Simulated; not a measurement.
# Te2Rh, r2SCAN +U: a self-consistent calculation at fixed positions

Program: an electronic-structure code (development build), plane waves with its own PAW datasets. The cell is a known structure type with other elements put in, at an estimated volume. It was generated, and needn't be a real material.

## Input

Lengths are in Å, energies in eV and positions fractional. Keys for the starting density, mixing and convergence are left out.

```yaml
crystal:
  lattice:
    - [1.981459, 3.431987, 0.0]
    - [-1.981459, 3.431987, 0.0]
    - [0.0, 0.0, 5.432132]
  atoms:
    - { symbol: Te, position: [0.3333, 0.3334, 0.7489] }
    - { symbol: Te, position: [0.6667, 0.6666, 0.2511] }
    - { symbol: Rh, position: [0.0, 0.0, 0.0] }
kpoints:
  mp_grid: { grid: [5, 5, 4], shift: [0.0, 0.0, 0.5] }
magnetization:
  spin_polarized: false
scf:
  occupations: { method: methfessel_paxton, width: 0.0213 }
  lower_state_search: "off"
hamiltonian:
  pseudopotentials: { kind: paw }
  xc: r2scan
  hubbard:
    projectors: all-electron-ortho-atomic
    sites: [{ species: Te, l: p, u_eff: 5.61 }]
basis:
  ecutwfc: 500
```

## Result

- Free energy: -20398.9841 eV per cell, -6799.6614 eV per atom (its zero depends on the PAW datasets)
- Energy extrapolated to zero smearing: -20398.9841 eV per cell
- Valence electrons: 49
- k-points at the start of the run: 30
- Spin: not polarised

Electrons near each atom are the smooth valence density's integral over a sphere (radii in Å: Te 1.40, Rh 1.40). The spheres may overlap, only waves up to 11 Å⁻¹ are summed, and the values aren't ionic charges.

| Atom | Electrons |
|---|---|
| Te 1 | 14.15 |
| Te 2 | 14.15 |
| Rh 3 | 16.31 |

Eigenvalues of the Hubbard occupation matrices (for one spin):

- Te 1 5p: 0.68 0.71 0.71
- Te 2 5p: 0.68 0.71 0.71

Long-wave Fourier components of the smooth valence density, as its integral over the cell times exp(-iG·r), in electrons:

| h k l | d, Å | Re | Im |
|---|---|---|---|
| 0 0 1 | 5.432 | 14.3 | 0.00 |
| 0 1 0 | 3.432 | 1.40 | 0.00 |
| 1 1 0 | 3.432 | 1.41 | 0.00 |
| 1 0 0 | 3.432 | 1.41 | 0.00 |
| 0 1 1 | 2.901 | 26.2 | 0.00 |
| 0 1 -1 | 2.901 | -5.31 | 0.00 |
| 1 0 1 | 2.901 | 26.2 | 0.00 |
| 1 0 -1 | 2.901 | -5.32 | 0.00 |
| 1 1 1 | 2.901 | -5.32 | 0.00 |
| 1 1 -1 | 2.901 | 26.2 | 0.00 |
| 0 0 2 | 2.716 | -7.34 | 0.00 |
| 0 1 2 | 2.130 | 13.6 | 0.00 |
| 0 1 -2 | 2.130 | 13.9 | 0.00 |
| 1 0 2 | 2.130 | 13.6 | 0.00 |

This state isn't known to be the ground state.
